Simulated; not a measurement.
# Sc2, PBE: a self-consistent calculation at fixed positions

Program: an electronic-structure code (development build), plane waves with its own PAW datasets. The system is an isolated atom, molecule or cluster in a periodic box.

## Input

Lengths are in Å, energies in eV and positions fractional. Keys for the starting density, mixing and convergence are left out.

```yaml
crystal:
  lattice:
    - [11.427078, 0.0, 0.0]
    - [0.0, 9.208345, 0.0]
    - [0.0, 0.0, 11.018242]
  atoms:
    - { symbol: Sc, position: [0.240222, 0.204347, 0.257847] }
    - { symbol: Sc, position: [0.076193, 0.402516, 0.978978] }
kpoints:
  mp_grid: { grid: [1, 1, 1], shift: [0.0, 0.0, 0.0] }
magnetization:
  spin_polarized: false
scf:
  occupations: { method: fermi_dirac }
  lower_state_search: "off"
hamiltonian:
  pseudopotentials: { kind: paw }
  xc: pbe
basis:
  ecutwfc: 420
```

## Result

- Free energy: -4263.6615 eV per cell, -2131.8308 eV per atom (its zero depends on the PAW datasets)
- Energy extrapolated to zero smearing: -4263.3580 eV per cell
- Valence electrons: 22
- k-points at the start of the run: 1
- Spin: not polarised

Electrons near each atom are the smooth valence density's integral over a sphere (radii in Å: Sc 1.40). The spheres may overlap, only waves up to 11 Å⁻¹ are summed, and the values aren't ionic charges.

| Atom | Electrons |
|---|---|
| Sc 1 | 9.20 |
| Sc 2 | 9.20 |

Long-wave Fourier components of the smooth valence density, as its integral over the cell times exp(-iG·r), in electrons:

| h k l | d, Å | Re | Im |
|---|---|---|---|
| 1 0 0 | 11.427 | 9.84 | -15.1 |
| 0 0 1 | 11.018 | 9.77 | -8.99 |
| 0 1 0 | 9.208 | -5.40 | -15.5 |
| 1 0 1 | 7.932 | -0.60 | -3.53 |
| 1 0 -1 | 7.932 | 17.8 | -4.54 |
| 1 1 0 | 7.170 | -18.5 | -4.54 |
| 1 -1 0 | 7.170 | 4.95 | 6.40 |
| 0 1 1 | 7.066 | -16.3 | -8.70 |
| 0 1 -1 | 7.066 | 0.59 | -1.37 |
| 1 1 1 | 6.010 | -11.5 | 6.32 |
| 1 1 -1 | 6.010 | -5.61 | -8.46 |
| 1 -1 1 | 6.010 | -7.53 | -1.28 |
| 1 -1 -1 | 6.010 | -1.50 | 17.5 |
| 2 0 0 | 5.713 | -3.75 | -8.46 |

This state isn't known to be the ground state.
